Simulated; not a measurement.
# Cl6Tl2Pb2, PBE: a self-consistent calculation at fixed positions

Program: an electronic-structure code (development build), plane waves with its own PAW datasets. The cell is a known structure type with other elements put in, then strained and with its atoms displaced. It was generated, and needn't be a real material.

## Input

Lengths are in Å, energies in eV and positions fractional. Keys for the starting density, mixing and convergence are left out.

```yaml
crystal:
  lattice:
    - [4.309005, -0.006426, -0.006475]
    - [2.164844, -6.981238, 0.023637]
    - [0.0166, 0.042815, -11.01051]
  atoms:
    - { symbol: Cl, position: [0.902687, 0.166806, 0.733982] }
    - { symbol: Cl, position: [0.081882, 0.832645, 0.238859] }
    - { symbol: Tl, position: [0.203066, 0.505278, 0.750142] }
    - { symbol: Tl, position: [0.761466, 0.504191, 0.235212] }
    - { symbol: Cl, position: [0.677525, 0.71815, 0.949045] }
    - { symbol: Cl, position: [0.359127, 0.277518, 0.449906] }
    - { symbol: Cl, position: [0.382039, 0.262742, 0.054501] }
    - { symbol: Cl, position: [0.667945, 0.69989, 0.539496] }
    - { symbol: Pb, position: [0.962332, 0.034739, 0.992989] }
    - { symbol: Pb, position: [0.02782, 0.997133, 0.507386] }
kpoints:
  mp_grid: { grid: [5, 3, 2], shift: [0.5, 0.5, 0.0] }
magnetization:
  spin_polarized: false
scf:
  occupations: { method: fermi_dirac }
  lower_state_search: "off"
hamiltonian:
  pseudopotentials: { kind: paw }
  xc: pbe
basis:
  ecutwfc: 420
```

## Result

- Free energy: -53188.9978 eV per cell, -5318.8998 eV per atom (its zero depends on the PAW datasets)
- Energy extrapolated to zero smearing: -53188.9978 eV per cell
- Valence electrons: 96
- k-points at the start of the run: 16
- Spin: not polarised

Electrons near each atom are the smooth valence density's integral over a sphere (radii in Å: Cl 1.28, Tl 1.40, Pb 1.40). The spheres may overlap, only waves up to 11 Å⁻¹ are summed, and the values aren't ionic charges.

| Atom | Electrons |
|---|---|
| Cl 1 | 6.19 |
| Cl 2 | 6.15 |
| Tl 3 | 11.10 |
| Tl 4 | 11.09 |
| Cl 5 | 6.15 |
| Cl 6 | 6.15 |
| Cl 7 | 6.21 |
| Cl 8 | 6.15 |
| Pb 9 | 11.78 |
| Pb 10 | 11.75 |

Long-wave Fourier components of the smooth valence density, as the integral over the cell of the density times exp(-iG·r), in electrons:

| h k l | d, Å | Re | Im |
|---|---|---|---|
| 0 0 1 | 11.010 | 0.70 | 0.61 |
| 0 1 0 | 6.978 | 2.72 | -1.90 |
| 0 1 -1 | 5.915 | -3.43 | -2.21 |
| 0 1 1 | 5.873 | 3.12 | -1.03 |
| 0 0 2 | 5.505 | 8.96 | -3.42 |
| 0 1 -2 | 4.338 | 30.3 | -2.89 |
| 0 1 2 | 4.306 | 28.3 | -1.55 |
| 1 1 0 | 4.121 | 10.9 | -0.15 |
| 1 0 0 | 4.114 | 18.8 | 2.91 |
| 1 0 1 | 3.860 | 6.94 | 7.86 |
| 1 1 1 | 3.860 | -8.63 | 1.50 |
| 1 1 -1 | 3.858 | 7.92 | 2.30 |
| 1 0 -1 | 3.847 | -7.49 | 1.31 |
| 0 0 3 | 3.670 | -2.95 | 1.49 |

This state isn't known to be the ground state.
